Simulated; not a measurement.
# Cl6IrMg, a composed functional: a self-consistent calculation at fixed positions

Program: an electronic-structure code (development build), plane waves with its own PAW datasets. The cell is a crystal's, with a point defect. It was generated, and needn't be a real material.

## Input

Lengths are in Å, energies in eV and positions fractional. Keys for the starting density, mixing and convergence are left out.

```yaml
crystal:
  lattice:
    - [6.247564, -0.11719, 0.023812]
    - [3.225905, -5.352748, -0.104791]
    - [1.993073, -0.165462, -5.730522]
  atoms:
    - { symbol: Cl, position: [0.42378, 0.664795, 0.225698] }
    - { symbol: Cl, position: [0.924661, 0.653569, 0.776099] }
    - { symbol: Cl, position: [0.581341, 0.344457, 0.778628] }
    - { symbol: Cl, position: [0.078789, 0.345453, 0.223358] }
    - { symbol: Ir, position: [0.164238, 0.66844, 0.999523] }
    - { symbol: Mg, position: [0.83165, 0.335266, 0.003916] }
    - { symbol: Cl, position: [0.229545, 0.008586, 0.772667] }
    - { symbol: Cl, position: [0.758703, 0.999836, 0.228708] }
kpoints:
  mp_grid: { grid: [3, 2, 2], shift: [0, 0, 0] }
magnetization:
  spin_polarized: false
scf:
  occupations: { method: cold, width: 0.0189 }
hamiltonian:
  pseudopotentials: { kind: paw }
  xc:
    exchange: hjs_pbesol
    correlation: pbesol
    exx: { coeff: 0.181, omega: 0.18 }
basis:
  ecutwfc: 420
```

## Result

The hybrid ran on the mesh above. Its free energy and density were then corrected to a 4×4×3 mesh, by adding the change that a PBEsol run showed between the two meshes.

- Free energy: -20139.2469 eV per cell, -2517.4059 eV per atom (its zero depends on the PAW datasets)
- Valence electrons: 69
- k-points at the start of the run: 8
- Spin: not polarised

Electrons near each atom are the smooth valence density's integral over a sphere (radii in Å: Cl 1.28, Ir 1.40, Mg 1.40). The spheres may overlap, only waves up to 11 Å⁻¹ are summed, and the values aren't ionic charges.

| Atom | Electrons |
|---|---|
| Cl 1 | 6.20 |
| Cl 2 | 6.23 |
| Cl 3 | 6.19 |
| Cl 4 | 6.21 |
| Ir 5 | 15.75 |
| Mg 6 | 9.35 |
| Cl 7 | 6.20 |
| Cl 8 | 6.18 |

Long-wave Fourier components of the smooth valence density, as its integral over the cell times exp(-iG·r), in electrons:

| h k l | d, Å | Re | Im |
|---|---|---|---|
| 0 0 1 | 5.734 | 28.4 | -0.20 |
| 0 1 0 | 5.287 | -12.3 | 4.67 |
| 1 1 0 | 5.205 | 11.6 | 4.25 |
| 1 0 0 | 5.111 | 12.2 | -4.33 |
| 1 1 1 | 4.626 | 10.9 | 4.43 |
| 1 0 1 | 4.426 | 11.5 | -3.42 |
| 0 1 1 | 3.976 | -10.1 | 3.48 |
| 0 1 -1 | 3.804 | -10.3 | 3.58 |
| 1 0 -1 | 3.403 | 8.63 | -3.14 |
| 1 1 -1 | 3.373 | 8.86 | 2.68 |
| 2 1 1 | 3.060 | 15.0 | 0.23 |
| 1 2 0 | 3.056 | -16.4 | 0.19 |
| 1 -1 0 | 2.999 | -16.4 | -0.34 |
| 1 2 1 | 2.962 | 3.49 | -0.43 |

This state isn't known to be the ground state.
